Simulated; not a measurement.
# Ag4Mg4Sb4, PBE: a self-consistent calculation at fixed positions

Program: an electronic-structure code (development build), plane waves with its own PAW datasets. The cell is strained, with displaced atoms. It was generated, and needn't be a real material.

## Input

Lengths are in Å, energies in eV and positions fractional. Keys for the starting density, mixing and convergence are left out.

```yaml
crystal:
  lattice:
    - [-3.294392, 6.376567, 3.158196]
    - [3.297035, -3.424271, 6.791012]
    - [3.264958, 3.217292, -0.087451]
  atoms:
    - { symbol: Ag, position: [0.116241, 0.198244, 0.407277] }
    - { symbol: Ag, position: [0.095026, 0.65219, 0.973599] }
    - { symbol: Ag, position: [0.614113, 0.93548, 0.222212] }
    - { symbol: Ag, position: [0.694334, 0.420842, 0.653186] }
    - { symbol: Mg, position: [0.247577, 0.355431, 0.860249] }
    - { symbol: Mg, position: [0.267627, 0.876081, 0.30914] }
    - { symbol: Mg, position: [0.743172, 0.117875, 0.71964] }
    - { symbol: Mg, position: [0.745409, 0.614526, 0.148899] }
    - { symbol: Sb, position: [1.2e-05, 0.988866, 0.95276] }
    - { symbol: Sb, position: [0.997578, 0.502993, 0.452914] }
    - { symbol: Sb, position: [0.504887, 0.738073, 0.802066] }
    - { symbol: Sb, position: [0.551672, 0.23703, 0.232624] }
kpoints:
  mp_grid: { grid: [3, 3, 4], shift: [0.5, 0.5, 0.0] }
magnetization:
  spin_polarized: false
scf:
  occupations: { method: fermi_dirac }
  lower_state_search: "off"
hamiltonian:
  pseudopotentials: { kind: paw }
  xc: pbe
basis:
  ecutwfc: 420
```

## Result

- Free energy: -63995.3334 eV per cell, -5332.9445 eV per atom (its zero depends on the PAW datasets)
- Energy extrapolated to zero smearing: -63995.2930 eV per cell
- Valence electrons: 176
- k-points at the start of the run: 19
- Spin: not polarised

Electrons near each atom are the smooth valence density's integral over a sphere (radii in Å: Ag 1.40, Mg 1.40, Sb 1.40). The spheres may overlap, only waves up to 11 Å⁻¹ are summed, and the values aren't ionic charges.

| Atom | Electrons |
|---|---|
| Ag 1 | 18.12 |
| Ag 2 | 18.29 |
| Ag 3 | 18.27 |
| Ag 4 | 18.42 |
| Mg 5 | 8.77 |
| Mg 6 | 8.83 |
| Mg 7 | 9.02 |
| Mg 8 | 8.91 |
| Sb 9 | 13.12 |
| Sb 10 | 13.46 |
| Sb 11 | 13.12 |
| Sb 12 | 13.20 |

Long-wave Fourier components of the smooth valence density, as the integral over the cell of the density times exp(-iG·r), in electrons:

| h k l | d, Å | Re | Im |
|---|---|---|---|
| 0 1 0 | 8.162 | -3.02 | -3.54 |
| 1 0 0 | 7.449 | 7.58 | 11.5 |
| 1 -1 0 | 6.049 | -15.0 | 0.33 |
| 1 1 0 | 5.081 | -8.04 | -5.54 |
| 0 0 1 | 4.421 | 6.69 | -8.96 |
| 1 0 1 | 4.337 | -6.08 | -1.44 |
| 0 2 0 | 4.081 | 1.59 | -2.28 |
| 1 -1 1 | 3.958 | -1.87 | 9.33 |
| 0 1 1 | 3.928 | 8.20 | 7.77 |
| 1 -2 0 | 3.873 | 19.4 | 50.9 |
| 0 1 -1 | 3.848 | 7.87 | 50.9 |
| 2 0 0 | 3.725 | 6.82 | -57.4 |
| 1 1 1 | 3.714 | 9.26 | 59.4 |
| 2 -1 0 | 3.635 | 16.8 | -14.1 |

This state isn't known to be the ground state.
